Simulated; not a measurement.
# Tl2HgGeB4, a composed functional: a self-consistent calculation at fixed positions

Program: an electronic-structure code (development build), plane waves with its own PAW datasets. The cell is a known structure type with other elements put in, then strained and with its atoms displaced. It was generated, and needn't be a real material.

## Input

Lengths are in Å, energies in eV and positions fractional. Keys for the starting density, mixing and convergence are left out.

```yaml
crystal:
  lattice:
    - [-3.379037, 3.474901, 2.886624]
    - [3.3497, -3.395471, 2.758026]
    - [3.428006, 3.44444, -2.792712]
  atoms:
    - { symbol: Tl, position: [0.473568, 0.998929, 0.509381] }
    - { symbol: Tl, position: [0.992681, 0.496561, 0.464761] }
    - { symbol: Hg, position: [0.520394, 0.520078, 0.979738] }
    - { symbol: Ge, position: [0.977738, 0.982815, 0.99719] }
    - { symbol: B, position: [0.409402, 0.431072, 0.335837] }
    - { symbol: B, position: [0.567646, 0.921664, 0.960056] }
    - { symbol: B, position: [0.993363, 0.021236, 0.636706] }
    - { symbol: B, position: [0.964075, 0.577643, 0.018458] }
kpoints:
  mp_grid: { grid: [2, 3, 2], shift: [0, 0, 0] }
magnetization:
  spin_polarized: false
scf:
  occupations: { method: cold, width: 0.1418 }
hamiltonian:
  pseudopotentials: { kind: paw }
  xc:
    exchange: hjs_pbesol
    correlation: pbesol
    exx: { coeff: 0.251, omega: 0.268 }
basis:
  ecutwfc: 420
```

## Result

The hybrid ran on the mesh above. Its free energy and density were then corrected to a 4×4×4 mesh, by adding the change that a PBEsol run showed between the two meshes.

- Free energy: -41250.2111 eV per cell, -5156.2764 eV per atom (its zero depends on the PAW datasets)
- Valence electrons: 72
- k-points at the start of the run: 8
- Spin: not polarised

Electrons near each atom are the smooth valence density's integral over a sphere (radii in Å: Tl 1.40, Hg 1.40, Ge 1.40, B 1.15). The spheres may overlap, only waves up to 11 Å⁻¹ are summed, and the values aren't ionic charges.

| Atom | Electrons |
|---|---|
| Tl 1 | 11.36 |
| Tl 2 | 11.34 |
| Hg 3 | 18.91 |
| Ge 4 | 13.31 |
| B 5 | 2.30 |
| B 6 | 2.48 |
| B 7 | 2.30 |
| B 8 | 2.33 |

Long-wave Fourier components of the smooth valence density, as its integral over the cell times exp(-iG·r), in electrons:

| h k l | d, Å | Re | Im |
|---|---|---|---|
| 0 0 1 | 4.876 | 10.3 | 0.78 |
| 1 -1 0 | 4.806 | 9.85 | -0.48 |
| 1 0 0 | 4.433 | -3.72 | 2.76 |
| 1 0 -1 | 4.359 | -3.08 | 8.54 |
| 0 1 -1 | 4.314 | -3.68 | 1.27 |
| 0 1 0 | 4.314 | -3.97 | 3.81 |
| 1 -1 1 | 3.458 | 35.2 | 4.61 |
| 1 -1 -1 | 3.389 | 35.6 | -1.27 |
| 1 1 -1 | 2.821 | 28.6 | -2.15 |
| 1 0 1 | 2.739 | -3.04 | 2.58 |
| 2 -1 0 | 2.725 | -2.80 | 2.31 |
| 0 1 -2 | 2.693 | -0.85 | 10.3 |
| 0 1 1 | 2.693 | -3.00 | 6.05 |
| 2 -1 -1 | 2.691 | -1.67 | -2.06 |

This state isn't known to be the ground state.
